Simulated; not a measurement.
# Ir3Hf, a composed functional: a self-consistent calculation at fixed positions

Program: an electronic-structure code (development build), plane waves with its own PAW datasets. The cell is strained, with displaced atoms. It was generated, and needn't be a real material.

## Input

Lengths are in Å, energies in eV and positions fractional. Keys for the starting density, mixing and convergence are left out.

```yaml
crystal:
  lattice:
    - [3.962211, -0.095451, 0.055506]
    - [-0.095451, 4.029966, -0.04102]
    - [0.055506, -0.04102, 3.97462]
  atoms:
    - { symbol: Ir, position: [0.019284, 0.45432, 0.527893] }
    - { symbol: Ir, position: [0.498744, 0.026724, 0.475518] }
    - { symbol: Ir, position: [0.486893, 0.500982, 0.994191] }
    - { symbol: Hf, position: [0.948754, 0.01411, 0.004313] }
kpoints:
  mp_grid: { grid: [5, 5, 5], shift: [0.5, 0.0, 0.0] }
magnetization:
  spin_polarized: false
scf:
  occupations: { method: fermi_dirac, width: 0.0327 }
  lower_state_search: "off"
hamiltonian:
  pseudopotentials: { kind: paw }
  xc: { exchange: rpbe, correlation: pbe }
basis:
  ecutwfc: 420
```

## Result

- Free energy: -51582.2468 eV per cell, -12895.5617 eV per atom (its zero depends on the PAW datasets)
- Energy extrapolated to zero smearing: -51582.2420 eV per cell
- Valence electrons: 77
- k-points at the start of the run: 63
- Spin: not polarised

Electrons near each atom are the smooth valence density's integral over a sphere (radii in Å: Ir 1.40, Hf 1.40). The spheres may overlap, only waves up to 11 Å⁻¹ are summed, and the values aren't ionic charges.

| Atom | Electrons |
|---|---|
| Ir 1 | 16.16 |
| Ir 2 | 16.17 |
| Ir 3 | 16.12 |
| Hf 4 | 24.36 |

Long-wave Fourier components of the smooth valence density, as its integral over the cell times exp(-iG·r), in electrons:

| h k l | d, Å | Re | Im |
|---|---|---|---|
| 0 1 0 | 4.026 | 8.20 | -7.38 |
| 0 0 1 | 3.973 | 8.25 | 0.16 |
| 1 0 0 | 3.958 | 6.81 | 3.85 |
| 1 -1 0 | 2.892 | 6.87 | 9.83 |
| 0 1 -1 | 2.856 | 6.83 | 6.60 |
| 1 0 1 | 2.843 | 6.98 | 8.06 |
| 0 1 1 | 2.801 | 7.16 | -1.06 |
| 1 0 -1 | 2.766 | 6.22 | 3.37 |
| 1 1 0 | 2.758 | 7.06 | 4.42 |
| 1 -1 1 | 2.377 | 34.2 | 4.66 |
| 1 -1 -1 | 2.301 | 33.9 | 4.82 |
| 1 1 1 | 2.272 | 34.5 | 3.52 |
| 1 1 -1 | 2.260 | 33.4 | 4.00 |
| 0 2 0 | 2.013 | 27.9 | -1.04 |

This state isn't known to be the ground state.
